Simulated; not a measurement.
# Mn4Ge4Tm4, PBE: a self-consistent calculation at fixed positions

Program: an electronic-structure code (development build), plane waves with its own PAW datasets. The cell is strained, with displaced atoms. It was generated, and needn't be a real material.

## Input

Lengths are in Å, energies in eV and positions fractional. Keys for the starting density, mixing and convergence are left out.

```yaml
crystal:
  lattice:
    - [6.980308, -0.00948, 0.005743]
    - [-0.005534, 4.063758, -0.008032]
    - [0.006667, -0.015971, 8.098299]
  atoms:
    - { symbol: Mn, position: [0.147831, 0.259591, 0.07424] }
    - { symbol: Mn, position: [0.348064, 0.760155, 0.577229] }
    - { symbol: Mn, position: [0.65393, 0.236537, 0.418234] }
    - { symbol: Mn, position: [0.848119, 0.76211, 0.930299] }
    - { symbol: Ge, position: [0.278826, 0.247239, 0.366383] }
    - { symbol: Ge, position: [0.223256, 0.741344, 0.874339] }
    - { symbol: Ge, position: [0.771039, 0.265455, 0.126805] }
    - { symbol: Ge, position: [0.719233, 0.772315, 0.644428] }
    - { symbol: Tm, position: [0.020447, 0.228415, 0.67854] }
    - { symbol: Tm, position: [0.483578, 0.728078, 0.177253] }
    - { symbol: Tm, position: [0.528557, 0.239138, 0.835347] }
    - { symbol: Tm, position: [0.973776, 0.735584, 0.327941] }
kpoints:
  mp_grid: { grid: [3, 5, 3], shift: [0.5, 0.5, 0.5] }
magnetization:
  spin_polarized: false
scf:
  occupations: { method: fermi_dirac }
  lower_state_search: "off"
hamiltonian:
  pseudopotentials: { kind: paw }
  xc: pbe
basis:
  ecutwfc: 420
```

## Result

- Free energy: -84421.9003 eV per cell, -7035.1584 eV per atom (its zero depends on the PAW datasets)
- Energy extrapolated to zero smearing: -84420.9398 eV per cell
- Valence electrons: 208
- k-points at the start of the run: 23
- Spin: not polarised

Electrons near each atom are the smooth valence density's integral over a sphere (radii in Å: Mn 1.40, Ge 1.40, Tm 1.40). The spheres may overlap, only waves up to 11 Å⁻¹ are summed, and the values aren't ionic charges.

| Atom | Electrons |
|---|---|
| Mn 1 | 14.34 |
| Mn 2 | 14.31 |
| Mn 3 | 14.34 |
| Mn 4 | 14.41 |
| Ge 5 | 13.06 |
| Ge 6 | 13.07 |
| Ge 7 | 13.15 |
| Ge 8 | 13.09 |
| Tm 9 | 20.92 |
| Tm 10 | 20.95 |
| Tm 11 | 20.95 |
| Tm 12 | 20.93 |

Long-wave Fourier components of the smooth valence density, as its integral over the cell times exp(-iG·r), in electrons:

| h k l | d, Å | Re | Im |
|---|---|---|---|
| 0 0 1 | 8.098 | 3.23 | -0.63 |
| 1 0 0 | 6.980 | -0.53 | 2.71 |
| 1 0 1 | 5.292 | -3.67 | 2.78 |
| 1 0 -1 | 5.283 | -3.96 | 0.20 |
| 0 1 0 | 4.064 | 1.63 | -0.10 |
| 0 0 2 | 4.049 | -17.6 | 2.68 |
| 0 1 -1 | 3.638 | -12.7 | -9.93 |
| 0 1 1 | 3.626 | 4.20 | 7.37 |
| 1 -1 0 | 3.516 | 0.31 | 2.35 |
| 1 1 0 | 3.508 | 0.78 | 2.03 |
| 1 0 2 | 3.505 | 3.23 | -2.65 |
| 1 0 -2 | 3.500 | -2.60 | -1.37 |
| 2 0 0 | 3.490 | 10.9 | -2.38 |
| 1 -1 1 | 3.230 | -1.67 | -0.86 |

This state isn't known to be the ground state.
